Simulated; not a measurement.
# Cu2Rb2S4, PBEsol with spin-orbit coupling: a self-consistent calculation at fixed positions

Program: an electronic-structure code (development build), plane waves with its own PAW datasets. The cell is a known structure type with other elements put in, then strained and with its atoms displaced. It was generated, and needn't be a real material.

## Input

Lengths are in Å, energies in eV and positions fractional. Keys for the starting density, mixing and convergence are left out.

```yaml
crystal:
  lattice:
    - [3.749327, 5.702058, -0.06282]
    - [3.703774, -5.673996, 0.117504]
    - [2.060794, 0.085332, -5.13802]
  atoms:
    - { symbol: Cu, position: [0.974763, 0.998258, 0.711036], spin: 1, spin_axis: [0.54939, 0.83552, -0.0092] }
    - { symbol: Cu, position: [0.010479, 0.02802, 0.23392], spin: 1, spin_axis: [0.54939, 0.83552, -0.0092] }
    - { symbol: Rb, position: [0.341491, 0.654936, 0.773667] }
    - { symbol: Rb, position: [0.644554, 0.384299, 0.276246] }
    - { symbol: S, position: [0.329448, 0.126621, 0.862661] }
    - { symbol: S, position: [0.928619, 0.724292, 0.587383] }
    - { symbol: S, position: [0.712662, 0.941792, 0.121088] }
    - { symbol: S, position: [0.060139, 0.25055, 0.405041] }
kpoints:
  mp_grid: { grid: [3, 3, 4], shift: [0.5, 0.5, 0.5] }
magnetization:
  noncollinear: true
  spin_orbit: true
scf:
  occupations: { method: fermi_dirac, width: 0.0225 }
hamiltonian:
  pseudopotentials: { kind: paw_fr }
  xc: pbesol
basis:
  ecutwfc: 420
```

## Result

- Free energy: -23154.4296 eV per cell, -2894.3037 eV per atom (its zero depends on the PAW datasets)
- Energy extrapolated to zero smearing: -23154.4222 eV per cell
- Valence electrons: 80
- k-points at the start of the run: 36
- Spin: spinor wavefunctions, with every site's spin moment under 0.01 μB

Electrons near each atom are the smooth valence density's integral over a sphere (radii in Å: Cu 1.40, Rb 1.40, S 1.32). The spheres may overlap, only waves up to 11 Å⁻¹ are summed, and the values aren't ionic charges.

| Atom | Electrons |
|---|---|
| Cu 1 | 19.24 |
| Cu 2 | 19.34 |
| Rb 3 | 7.44 |
| Rb 4 | 7.44 |
| S 5 | 5.12 |
| S 6 | 5.39 |
| S 7 | 5.26 |
| S 8 | 5.92 |

Long-wave Fourier components of the smooth valence density, as its integral over the cell times exp(-iG·r), in electrons:

| h k l | d, Å | Re | Im |
|---|---|---|---|
| 0 1 0 | 5.934 | 32.8 | -3.54 |
| 1 0 0 | 5.912 | 31.9 | 2.04 |
| 1 -1 0 | 5.686 | 36.5 | 3.88 |
| 0 0 1 | 5.151 | -3.92 | -0.20 |
| 1 0 1 | 4.725 | -0.67 | -3.32 |
| 0 1 1 | 4.628 | -10.0 | 0.23 |
| 1 -1 1 | 3.878 | -5.25 | -0.10 |
| 1 -1 -1 | 3.760 | -1.55 | 3.61 |
| 1 1 1 | 3.538 | -10.9 | -0.67 |
| 1 1 0 | 3.469 | 31.8 | -0.44 |
| 0 1 -1 | 3.420 | 12.9 | -0.05 |
| 1 0 -1 | 3.375 | -15.6 | -0.69 |
| 1 -2 0 | 3.332 | 35.5 | 10.8 |
| 2 -1 0 | 3.321 | 35.9 | 7.38 |

This state isn't known to be the ground state.
